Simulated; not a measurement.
# Si2Pt2Th, PBE: a self-consistent calculation at fixed positions

Program: an electronic-structure code (development build), plane waves with its own PAW datasets. The cell is strained, with displaced atoms. It was generated, and needn't be a real material.

## Input

Lengths are in Å, energies in eV and positions fractional. Keys for the starting density, mixing and convergence are left out.

```yaml
crystal:
  lattice:
    - [-0.003667, 4.348541, 0.04293]
    - [4.338352, -0.003667, -0.021896]
    - [2.192516, 2.12308, -4.994666]
  atoms:
    - { symbol: Si, position: [0.369303, 0.380109, 0.242129] }
    - { symbol: Si, position: [0.622328, 0.606261, 0.767356] }
    - { symbol: Pt, position: [0.746133, 0.275478, 0.490241] }
    - { symbol: Pt, position: [0.253399, 0.75487, 0.494672] }
    - { symbol: Th, position: [0.013388, 0.976939, 0.992609] }
kpoints:
  mp_grid: { grid: [5, 5, 4], shift: [0.0, 0.0, 0.0] }
magnetization:
  spin_polarized: false
scf:
  occupations: { method: fermi_dirac }
  lower_state_search: "off"
hamiltonian:
  pseudopotentials: { kind: paw }
  xc: pbe
basis:
  ecutwfc: 420
```

## Result

- Free energy: -39556.3026 eV per cell, -7911.2605 eV per atom (its zero depends on the PAW datasets)
- Energy extrapolated to zero smearing: -39556.2621 eV per cell
- Valence electrons: 56
- k-points at the start of the run: 51
- Spin: not polarised

Electrons near each atom are the smooth valence density's integral over a sphere (radii in Å: Si 1.40, Pt 1.40, Th 1.40). The spheres may overlap, only waves up to 11 Å⁻¹ are summed, and the values aren't ionic charges.

| Atom | Electrons |
|---|---|
| Si 1 | 3.69 |
| Si 2 | 3.59 |
| Pt 3 | 17.12 |
| Pt 4 | 17.11 |
| Th 5 | 8.47 |

Long-wave Fourier components of the smooth valence density, as its integral over the cell times exp(-iG·r), in electrons:

| h k l | d, Å | Re | Im |
|---|---|---|---|
| 0 0 1 | 5.004 | -21.6 | -1.07 |
| 1 0 0 | 4.017 | 2.67 | -0.59 |
| 0 1 1 | 3.995 | 4.50 | 1.07 |
| 0 1 0 | 3.966 | 1.24 | 0.93 |
| 1 0 1 | 3.959 | 3.97 | -0.18 |
| 1 -1 0 | 3.073 | -16.0 | -3.11 |
| 1 1 1 | 3.069 | -16.0 | 1.57 |
| 1 0 -1 | 2.672 | 3.90 | -0.34 |
| 0 1 2 | 2.658 | 2.90 | 0.65 |
| 1 -1 -1 | 2.644 | 21.7 | 0.20 |
| 0 1 -1 | 2.632 | 4.93 | 0.11 |
| 1 1 0 | 2.624 | 21.6 | -1.61 |
| 1 0 2 | 2.622 | 2.47 | -0.09 |
| 1 1 2 | 2.608 | 21.6 | 0.41 |

This state isn't known to be the ground state.
